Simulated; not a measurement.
# EuMg2Ir2, PBE +U with spin-orbit coupling: a self-consistent calculation at fixed positions

Program: an electronic-structure code (development build), plane waves with its own PAW datasets. The cell is a known structure type with other elements put in, then strained and with its atoms displaced. It was generated, and needn't be a real material.

## Input

Lengths are in Å, energies in eV and positions fractional. Keys for the starting density, mixing and convergence are left out.

```yaml
crystal:
  lattice:
    - [0.035304, 4.08532, 0.026356]
    - [4.168591, 0.035304, 0.112728]
    - [1.962102, 2.027617, -5.109584]
  atoms:
    - { symbol: Eu, position: [0.974978, 0.003248, 0.028845], spin: 7, spin_axis: [1.0, 0.0, 0.0] }
    - { symbol: Mg, position: [0.350277, 0.357335, 0.263517] }
    - { symbol: Mg, position: [0.695034, 0.589959, 0.742248] }
    - { symbol: Ir, position: [0.722076, 0.265365, 0.488472], spin: 1, spin_axis: [-0.5, 0.86602, 0.0] }
    - { symbol: Ir, position: [0.22841, 0.740263, 0.492734], spin: 1, spin_axis: [-0.49999, -0.86603, 0.0] }
kpoints:
  mp_grid: { grid: [5, 5, 4], shift: [0.0, 0.0, 0.5] }
magnetization:
  noncollinear: true
  spin_orbit: true
scf:
  occupations: { method: fermi_dirac }
hamiltonian:
  pseudopotentials: { kind: paw_fr }
  xc: pbe
  hubbard:
    projectors: all-electron-ortho-atomic
    sites: [{ species: Eu, l: f, u_eff: 2.17 }]
basis:
  ecutwfc: 420
```

## Result

- Free energy: -36555.3327 eV per cell, -7311.0665 eV per atom (its zero depends on the PAW datasets)
- Energy extrapolated to zero smearing: -36555.2609 eV per cell
- Valence electrons: 71
- k-points at the start of the run: 100
- Spin: spinor wavefunctions
- Total spin moment of the cell: about (6.8, 0.2, 1.5) μB

Electrons near each atom are the smooth valence density's integral over a sphere (radii in Å: Eu 1.40, Mg 1.40, Ir 1.40). The spheres may overlap, only waves up to 11 Å⁻¹ are summed, and the values aren't ionic charges. The spin moments are the program's own, under a smooth weight round each atom that overlaps its neighbours', so an atom can show some of a neighbour's spin and they needn't add up to the total.

| Atom | Electrons | Spin moment (x, y, z), μB |
|---|---|---|
| Eu 1 | 14.89 | 6.17, 0.17, 1.39 |
| Mg 2 | 10.10 | 0.02, 0.00, 0.01 |
| Mg 3 | 10.13 | 0.02, 0.00, 0.01 |
| Ir 4 | 16.16 | -0.04, 0.00, -0.01 |
| Ir 5 | 16.20 | -0.04, 0.00, -0.01 |

Eigenvalues of the Hubbard occupation matrices (spin and orbital together):

- Eu 1 4f: 0.00 0.00 0.00 0.00 0.00 0.00 0.00 0.86 0.96 0.97 0.98 0.98 0.99 0.99

Long-wave Fourier components of the smooth valence density, as its integral over the cell times exp(-iG·r), in electrons:

| h k l | d, Å | Re | Im |
|---|---|---|---|
| 0 0 1 | 5.173 | -16.1 | -4.13 |
| 0 1 0 | 3.937 | -1.77 | -2.17 |
| 1 0 0 | 3.815 | 3.81 | 2.80 |
| 0 1 1 | 3.792 | 3.42 | -3.69 |
| 1 0 1 | 3.784 | -0.80 | 2.05 |
| 1 1 1 | 2.940 | 4.28 | -4.21 |
| 1 -1 0 | 2.892 | 2.92 | -5.69 |
| 0 1 -1 | 2.729 | 20.1 | 3.06 |
| 1 0 -1 | 2.651 | 20.4 | 1.33 |
| 1 0 2 | 2.620 | 15.3 | -3.35 |
| 1 1 0 | 2.609 | 22.0 | 3.43 |
| 0 1 2 | 2.588 | 17.8 | -1.78 |
| 0 0 2 | 2.587 | 11.3 | -0.49 |
| 1 -1 1 | 2.556 | 27.9 | 2.64 |

This state isn't known to be the ground state.
